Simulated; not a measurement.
# O8B4Br2La2, PBE: a self-consistent calculation at fixed positions

Program: an electronic-structure code (development build), plane waves with its own PAW datasets. The cell is a known structure type with other elements put in, then strained and with its atoms displaced. It was generated, and needn't be a real material.

## Input

Lengths are in Å, energies in eV and positions fractional. Keys for the starting density, mixing and convergence are left out.

```yaml
crystal:
  lattice:
    - [4.489446, -0.079497, -0.043621]
    - [2.038036, 6.239425, 0.030317]
    - [0.010354, 1.210602, 8.32551]
  atoms:
    - { symbol: O, position: [0.51982, 0.620254, 0.168363] }
    - { symbol: O, position: [0.478763, 0.364558, 0.819479] }
    - { symbol: B, position: [0.400315, 0.451989, 0.174183] }
    - { symbol: B, position: [0.555433, 0.57129, 0.829868] }
    - { symbol: O, position: [0.642885, 0.241887, 0.212797] }
    - { symbol: O, position: [0.34103, 0.790895, 0.788422] }
    - { symbol: B, position: [0.788287, 0.663338, 0.153] }
    - { symbol: B, position: [0.217559, 0.332882, 0.839095] }
    - { symbol: O, position: [0.131642, 0.437194, 0.180994] }
    - { symbol: O, position: [0.865783, 0.544428, 0.826712] }
    - { symbol: O, position: [0.853536, 0.848473, 0.067387] }
    - { symbol: O, position: [0.143654, 0.166165, 0.91626] }
    - { symbol: Br, position: [0.873204, 0.818737, 0.45482] }
    - { symbol: Br, position: [0.131432, 0.209701, 0.546825] }
    - { symbol: La, position: [0.221035, 0.047388, 0.232143] }
    - { symbol: La, position: [0.778232, 0.966512, 0.757382] }
kpoints:
  mp_grid: { grid: [4, 3, 2], shift: [0.5, 0.0, 0.0] }
magnetization:
  spin_polarized: false
scf:
  occupations: { method: fermi_dirac }
  lower_state_search: "off"
hamiltonian:
  pseudopotentials: { kind: paw }
  xc: pbe
basis:
  ecutwfc: 420
```

## Result

- Free energy: -23246.9230 eV per cell, -1452.9327 eV per atom (its zero depends on the PAW datasets)
- Energy extrapolated to zero smearing: -23246.9230 eV per cell
- Valence electrons: 96
- k-points at the start of the run: 12
- Spin: not polarised

Electrons near each atom are the smooth valence density's integral over a sphere (radii in Å: O 0.95, B 1.15, Br 1.40, La 1.40). The spheres may overlap, only waves up to 11 Å⁻¹ are summed, and the values aren't ionic charges.

| Atom | Electrons |
|---|---|
| O 1 | 6.09 |
| O 2 | 6.06 |
| B 3 | 5.70 |
| B 4 | 4.57 |
| O 5 | 5.76 |
| O 6 | 5.75 |
| B 7 | 4.34 |
| B 8 | 5.19 |
| O 9 | 6.00 |
| O 10 | 5.87 |
| O 11 | 5.74 |
| O 12 | 5.87 |
| Br 13 | 6.19 |
| Br 14 | 6.18 |
| La 15 | 8.09 |
| La 16 | 8.11 |

Long-wave Fourier components of the smooth valence density, as its integral over the cell times exp(-iG·r), in electrons:

| h k l | d, Å | Re | Im |
|---|---|---|---|
| 0 0 1 | 8.315 | 18.3 | 0.79 |
| 0 1 0 | 6.202 | 2.66 | -2.30 |
| 0 1 1 | 5.378 | -9.59 | 1.59 |
| 0 1 -1 | 4.645 | -5.00 | -1.15 |
| 1 0 0 | 4.286 | 3.30 | -0.74 |
| 0 0 2 | 4.158 | -23.4 | -0.32 |
| 1 1 0 | 4.152 | -4.92 | 0.10 |
| 1 0 -1 | 3.899 | -1.78 | -0.33 |
| 1 1 1 | 3.788 | 1.23 | -1.34 |
| 1 0 1 | 3.726 | -5.01 | 0.23 |
| 0 1 2 | 3.725 | 8.23 | 2.58 |
| 1 1 -1 | 3.646 | -1.06 | -0.60 |
| 0 1 -2 | 3.234 | 3.23 | 1.56 |
| 1 -1 0 | 3.118 | 17.9 | 0.08 |

This state isn't known to be the ground state.
